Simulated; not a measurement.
# ErB6, PBE: a self-consistent calculation at fixed positions

Program: an electronic-structure code (development build), plane waves with its own PAW datasets. The cell is a known structure type with other elements put in, at an estimated volume. It was generated, and needn't be a real material.

## Input

Lengths are in Å, energies in eV and positions fractional. Keys for the starting density, mixing and convergence are left out.

```yaml
crystal:
  lattice:
    - [4.089363, 0.0, 0.0]
    - [0.0, 4.089363, 0.0]
    - [0.0, 0.0, 4.089363]
  atoms:
    - { symbol: Er, position: [0.0, 0.0, 0.0] }
    - { symbol: B, position: [0.207, 0.5, 0.5] }
    - { symbol: B, position: [0.5, 0.207, 0.5] }
    - { symbol: B, position: [0.793, 0.5, 0.5] }
    - { symbol: B, position: [0.5, 0.793, 0.5] }
    - { symbol: B, position: [0.5, 0.5, 0.207] }
    - { symbol: B, position: [0.5, 0.5, 0.793] }
kpoints:
  mp_grid: { grid: [5, 5, 5], shift: [0.0, 0.0, 0.0] }
magnetization:
  spin_polarized: false
scf:
  occupations: { method: fermi_dirac }
  lower_state_search: "off"
hamiltonian:
  pseudopotentials: { kind: paw }
  xc: pbe
basis:
  ecutwfc: 420
```

## Result

- Free energy: -13024.5291 eV per cell, -1860.6470 eV per atom (its zero depends on the PAW datasets)
- Energy extrapolated to zero smearing: -13024.2483 eV per cell
- Valence electrons: 40
- k-points at the start of the run: 10
- Spin: not polarised

Electrons near each atom are the smooth valence density's integral over a sphere (radii in Å: Er 1.40, B 1.15). The spheres may overlap, only waves up to 11 Å⁻¹ are summed, and the values aren't ionic charges.

| Atom | Electrons |
|---|---|
| Er 1 | 19.91 |
| B 2 | 3.76 |
| B 3 | 3.76 |
| B 4 | 3.76 |
| B 5 | 3.76 |
| B 6 | 3.76 |
| B 7 | 3.76 |

Long-wave Fourier components of the smooth valence density, as its integral over the cell times exp(-iG·r), in electrons:

| h k l | d, Å | Re | Im |
|---|---|---|---|
| 0 0 1 | 4.089 | 10.0 | 0.00 |
| 0 1 0 | 4.089 | 10.0 | 0.00 |
| 1 0 0 | 4.089 | 10.0 | 0.00 |
| 0 1 1 | 2.892 | 15.5 | 0.00 |
| 0 1 -1 | 2.892 | 15.5 | 0.00 |
| 1 0 1 | 2.892 | 15.5 | 0.00 |
| 1 0 -1 | 2.892 | 15.5 | 0.00 |
| 1 1 0 | 2.892 | 15.5 | 0.00 |
| 1 -1 0 | 2.892 | 15.5 | 0.00 |
| 1 1 1 | 2.361 | 13.7 | 0.00 |
| 1 1 -1 | 2.361 | 13.7 | 0.00 |
| 1 -1 1 | 2.361 | 13.7 | 0.00 |
| 1 -1 -1 | 2.361 | 13.7 | 0.00 |
| 0 0 2 | 2.045 | 11.9 | 0.00 |

This state isn't known to be the ground state.
